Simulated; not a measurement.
# Sr2RhO4, PBE with spin-orbit coupling: a self-consistent calculation at fixed positions

Program: an electronic-structure code (development build), plane waves with its own PAW datasets. The cell is a known structure type with other elements put in, at an estimated volume. It was generated, and needn't be a real material.

## Input

Lengths are in Å, energies in eV and positions fractional. Keys for the starting density, mixing and convergence are left out.

```yaml
crystal:
  lattice:
    - [0.0, 3.907592, 0.0]
    - [3.907592, 0.0, 0.0]
    - [1.953796, 1.953796, -6.411034]
  atoms:
    - { symbol: Sr, position: [0.3538, 0.3538, 0.2924] }
    - { symbol: Sr, position: [0.6462, 0.6462, 0.7076] }
    - { symbol: Rh, position: [0.0, 0.0, 0.0], spin: 1, spin_axis: [0.27987, 0.27987, -0.91834] }
    - { symbol: O, position: [0.5, 0.0, 0.0] }
    - { symbol: O, position: [0.0, 0.5, 0.0] }
    - { symbol: O, position: [0.163, 0.163, 0.674] }
    - { symbol: O, position: [0.837, 0.837, 0.326] }
kpoints:
  mp_grid: { grid: [5, 5, 3], shift: [0.0, 0.0, 0.0] }
magnetization:
  noncollinear: true
  spin_orbit: true
scf:
  occupations: { method: fermi_dirac }
hamiltonian:
  pseudopotentials: { kind: paw_fr }
  xc: pbe
basis:
  ecutwfc: 420
```

## Result

- Free energy: -15767.9911 eV per cell, -2252.5702 eV per atom (its zero depends on the PAW datasets)
- Energy extrapolated to zero smearing: -15767.9351 eV per cell
- Valence electrons: 61
- k-points at the start of the run: 24
- Spin: spinor wavefunctions
- Total spin moment of the cell: about (0.2, 0.2, -0.8) μB

Electrons near each atom are the smooth valence density's integral over a sphere (radii in Å: Sr 1.40, Rh 1.40, O 0.95). The spheres may overlap, only waves up to 11 Å⁻¹ are summed, and the values aren't ionic charges. The spin moments are the program's own, under a smooth weight round each atom that overlaps its neighbours', so an atom can show some of a neighbour's spin and they needn't add up to the total.

| Atom | Electrons | Spin moment (x, y, z), μB |
|---|---|---|
| Sr 1 | 8.08 | 0.00, 0.00, 0.00 |
| Sr 2 | 8.08 | 0.00, 0.00, 0.00 |
| Rh 3 | 16.85 | 0.14, 0.14, -0.47 |
| O 4 | 5.73 | 0.06, 0.05, -0.18 |
| O 5 | 5.73 | 0.05, 0.06, -0.18 |
| O 6 | 5.60 | 0.01, 0.01, -0.02 |
| O 7 | 5.60 | 0.01, 0.01, -0.02 |

Long-wave Fourier components of the smooth valence density, as its integral over the cell times exp(-iG·r), in electrons:

| h k l | d, Å | Re | Im |
|---|---|---|---|
| 0 0 1 | 6.411 | 16.9 | 0.00 |
| 0 1 0 | 3.738 | 10.4 | 0.00 |
| 0 1 1 | 3.738 | 10.4 | 0.00 |
| 1 0 0 | 3.738 | 10.4 | 0.00 |
| 1 0 1 | 3.738 | 10.4 | 0.00 |
| 0 0 2 | 3.205 | 6.17 | 0.00 |
| 0 1 2 | 2.884 | 9.51 | 0.00 |
| 0 1 -1 | 2.884 | 9.51 | 0.00 |
| 1 0 2 | 2.884 | 9.51 | 0.00 |
| 1 0 -1 | 2.884 | 9.51 | 0.00 |
| 1 1 1 | 2.763 | 18.2 | 0.00 |
| 1 -1 0 | 2.763 | 18.2 | 0.00 |
| 1 1 0 | 2.537 | -4.54 | 0.00 |
| 1 1 2 | 2.537 | -4.54 | 0.00 |

This state isn't known to be the ground state.
